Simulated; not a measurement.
# Sn, PBEsol: a self-consistent calculation at fixed positions

Program: an electronic-structure code (development build), plane waves with its own PAW datasets. The system is an isolated atom, molecule or cluster in a periodic box.

## Input

Lengths are in Å, energies in eV and positions fractional. Keys for the starting density, mixing and convergence are left out.

```yaml
crystal:
  lattice:
    - [8.758375, 0.0, 0.0]
    - [0.0, 10.760227, 0.0]
    - [0.0, 0.0, 11.264943]
  atoms:
    - { symbol: Sn, position: [0.013462, 0.864158, 0.409615] }
kpoints:
  mp_grid: { grid: [1, 1, 1], shift: [0.0, 0.0, 0.0] }
magnetization:
  spin_polarized: false
scf:
  occupations: { method: fermi_dirac }
  lower_state_search: "off"
hamiltonian:
  pseudopotentials: { kind: paw }
  xc: pbesol
basis:
  ecutwfc: 420
```

## Result

- Free energy: -5945.9221 eV per cell, -5945.9221 eV per atom (its zero depends on the PAW datasets)
- Energy extrapolated to zero smearing: -5945.7312 eV per cell
- Valence electrons: 14
- k-points at the start of the run: 1
- Spin: not polarised

Electrons near each atom are the smooth valence density's integral over a sphere (radii in Å: Sn 1.40). The spheres may overlap, only waves up to 11 Å⁻¹ are summed, and the values aren't ionic charges.

| Atom | Electrons |
|---|---|
| Sn 1 | 11.97 |

Long-wave Fourier components of the smooth valence density, as its integral over the cell times exp(-iG·r), in electrons:

| h k l | d, Å | Re | Im |
|---|---|---|---|
| 0 0 1 | 11.265 | -11.2 | -7.15 |
| 0 1 0 | 10.760 | 8.69 | 9.97 |
| 1 0 0 | 8.758 | 12.8 | -1.09 |
| 0 1 1 | 7.781 | -1.88 | -12.5 |
| 0 1 -1 | 7.781 | -12.1 | -3.55 |
| 1 0 1 | 6.914 | -10.9 | -5.71 |
| 1 0 -1 | 6.914 | -9.76 | 7.46 |
| 1 1 0 | 6.793 | 8.79 | 8.51 |
| 1 -1 0 | 6.793 | 7.23 | -9.86 |
| 1 1 1 | 5.817 | -2.71 | -11.4 |
| 1 1 -1 | 5.817 | -11.5 | -2.34 |
| 1 -1 1 | 5.817 | -10.9 | 4.23 |
| 1 -1 -1 | 5.817 | -0.76 | 11.7 |
| 0 0 2 | 5.633 | 4.87 | 10.5 |

This state isn't known to be the ground state.
